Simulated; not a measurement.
# Nb5Pt4P4, r2SCAN: a self-consistent calculation at fixed positions

Program: an electronic-structure code (development build), plane waves with its own PAW datasets. The cell is a known structure type with other elements put in, then strained and with its atoms displaced. It was generated, and needn't be a real material.

## Input

Lengths are in Å, energies in eV and positions fractional. Keys for the starting density, mixing and convergence are left out.

```yaml
crystal:
  lattice:
    - [0.0126, -0.007623, 3.695648]
    - [5.267523, -5.247792, 1.876475]
    - [5.248581, 5.241451, -1.840773]
  atoms:
    - { symbol: Nb, position: [0.982642, 0.994802, 0.004317] }
    - { symbol: Nb, position: [0.350305, 0.936145, 0.680602] }
    - { symbol: Nb, position: [0.316699, 0.313739, 0.937348] }
    - { symbol: Nb, position: [0.610292, 0.067516, 0.310043] }
    - { symbol: Nb, position: [0.690247, 0.690928, 0.048983] }
    - { symbol: Pt, position: [0.115918, 0.296645, 0.513757] }
    - { symbol: Pt, position: [0.370302, 0.48512, 0.282874] }
    - { symbol: Pt, position: [0.878807, 0.708376, 0.471182] }
    - { symbol: Pt, position: [0.590844, 0.526211, 0.704725] }
    - { symbol: P, position: [0.256226, 0.835457, 0.300884] }
    - { symbol: P, position: [0.042892, 0.703934, 0.810877] }
    - { symbol: P, position: [0.773072, 0.182567, 0.699692] }
    - { symbol: P, position: [0.94632, 0.307931, 0.171935] }
kpoints:
  mp_grid: { grid: [5, 3, 3], shift: [0.5, 0.5, 0.0] }
magnetization:
  spin_polarized: false
scf:
  occupations: { method: fermi_dirac }
  lower_state_search: "off"
hamiltonian:
  pseudopotentials: { kind: paw }
  xc: r2scan
basis:
  ecutwfc: 500
```

## Result

- Free energy: -76011.6155 eV per cell, -5847.0473 eV per atom (its zero depends on the PAW datasets)
- Energy extrapolated to zero smearing: -76011.5084 eV per cell
- Valence electrons: 157
- k-points at the start of the run: 23
- Spin: not polarised

Electrons near each atom are the smooth valence density's integral over a sphere (radii in Å: Nb 1.40, Pt 1.40, P 1.39). The spheres may overlap, only waves up to 11 Å⁻¹ are summed, and the values aren't ionic charges.

| Atom | Electrons |
|---|---|
| Nb 1 | 11.50 |
| Nb 2 | 11.29 |
| Nb 3 | 11.31 |
| Nb 4 | 11.34 |
| Nb 5 | 11.32 |
| Pt 6 | 17.21 |
| Pt 7 | 17.26 |
| Pt 8 | 17.26 |
| Pt 9 | 17.26 |
| P 10 | 5.19 |
| P 11 | 5.21 |
| P 12 | 5.06 |
| P 13 | 5.20 |

Long-wave Fourier components of the smooth valence density, as its integral over the cell times exp(-iG·r), in electrons:

| h k l | d, Å | Re | Im |
|---|---|---|---|
| 0 1 0 | 7.428 | -16.5 | 1.44 |
| 0 0 1 | 7.419 | -15.6 | -1.32 |
| 0 1 1 | 5.258 | 8.10 | -0.24 |
| 0 1 -1 | 5.241 | 10.2 | 0.24 |
| 0 2 0 | 3.714 | 3.83 | 0.20 |
| 0 0 2 | 3.710 | 4.46 | 0.22 |
| 1 1 0 | 3.494 | -8.83 | 1.73 |
| 1 1 -1 | 3.490 | -8.17 | -1.33 |
| 1 0 0 | 3.481 | -4.93 | -2.24 |
| 1 0 -1 | 3.479 | -4.51 | 3.03 |
| 0 2 1 | 3.325 | 3.36 | -0.22 |
| 0 1 2 | 3.323 | 10.9 | -0.04 |
| 0 2 -1 | 3.317 | 10.9 | 1.23 |
| 0 1 -2 | 3.314 | 4.12 | 0.18 |

This state isn't known to be the ground state.
